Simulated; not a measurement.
# Ir4Cm2, PBE: a self-consistent calculation at fixed positions

Program: an electronic-structure code (development build), plane waves with its own PAW datasets. The cell is strained, with displaced atoms. It was generated, and needn't be a real material.

## Input

Lengths are in Å, energies in eV and positions fractional. Keys for the starting density, mixing and convergence are left out.

```yaml
crystal:
  lattice:
    - [-0.011284, 3.756449, 3.796941]
    - [3.665275, 0.067876, 3.717781]
    - [3.77654, 3.788554, -0.043389]
  atoms:
    - { symbol: Ir, position: [0.608124, 0.645513, 0.629515] }
    - { symbol: Ir, position: [0.142674, 0.60712, 0.625296] }
    - { symbol: Ir, position: [0.607456, 0.627655, 0.127998] }
    - { symbol: Ir, position: [0.635425, 0.135405, 0.60806] }
    - { symbol: Cm, position: [0.975423, 0.998083, 0.014289] }
    - { symbol: Cm, position: [0.253808, 0.263074, 0.251403] }
kpoints:
  mp_grid: { grid: [4, 4, 4], shift: [0.0, 0.0, 0.0] }
magnetization:
  spin_polarized: false
scf:
  occupations: { method: fermi_dirac }
  lower_state_search: "off"
hamiltonian:
  pseudopotentials: { kind: paw }
  xc: pbe
basis:
  ecutwfc: 420
```

## Result

- Free energy: -80125.7207 eV per cell, -13354.2868 eV per atom (its zero depends on the PAW datasets)
- Energy extrapolated to zero smearing: -80125.2329 eV per cell
- Valence electrons: 104
- k-points at the start of the run: 36
- Spin: not polarised

Electrons near each atom are the smooth valence density's integral over a sphere (radii in Å: Ir 1.40, Cm 1.40). The spheres may overlap, only waves up to 11 Å⁻¹ are summed, and the values aren't ionic charges.

| Atom | Electrons |
|---|---|
| Ir 1 | 16.20 |
| Ir 2 | 16.19 |
| Ir 3 | 16.18 |
| Ir 4 | 16.25 |
| Cm 5 | 15.62 |
| Cm 6 | 15.63 |

Long-wave Fourier components of the smooth valence density, as its integral over the cell times exp(-iG·r), in electrons:

| h k l | d, Å | Re | Im |
|---|---|---|---|
| 0 0 1 | 4.399 | -6.43 | 3.31 |
| 1 0 0 | 4.348 | -8.22 | 4.95 |
| 1 1 1 | 4.332 | -3.01 | -5.41 |
| 0 1 0 | 4.228 | -6.60 | 5.16 |
| 1 1 0 | 3.777 | 2.31 | 3.19 |
| 1 0 1 | 3.737 | 1.65 | 1.07 |
| 0 1 1 | 3.724 | -0.61 | 0.36 |
| 1 0 -1 | 2.697 | 16.5 | 1.43 |
| 1 1 2 | 2.674 | 16.6 | -0.25 |
| 2 1 1 | 2.670 | 16.2 | 2.09 |
| 0 1 -1 | 2.643 | 16.4 | 1.83 |
| 1 2 1 | 2.610 | 16.1 | 2.88 |
| 1 -1 0 | 2.603 | 15.9 | 6.57 |
| 2 1 0 | 2.294 | 15.6 | 20.8 |

This state isn't known to be the ground state.
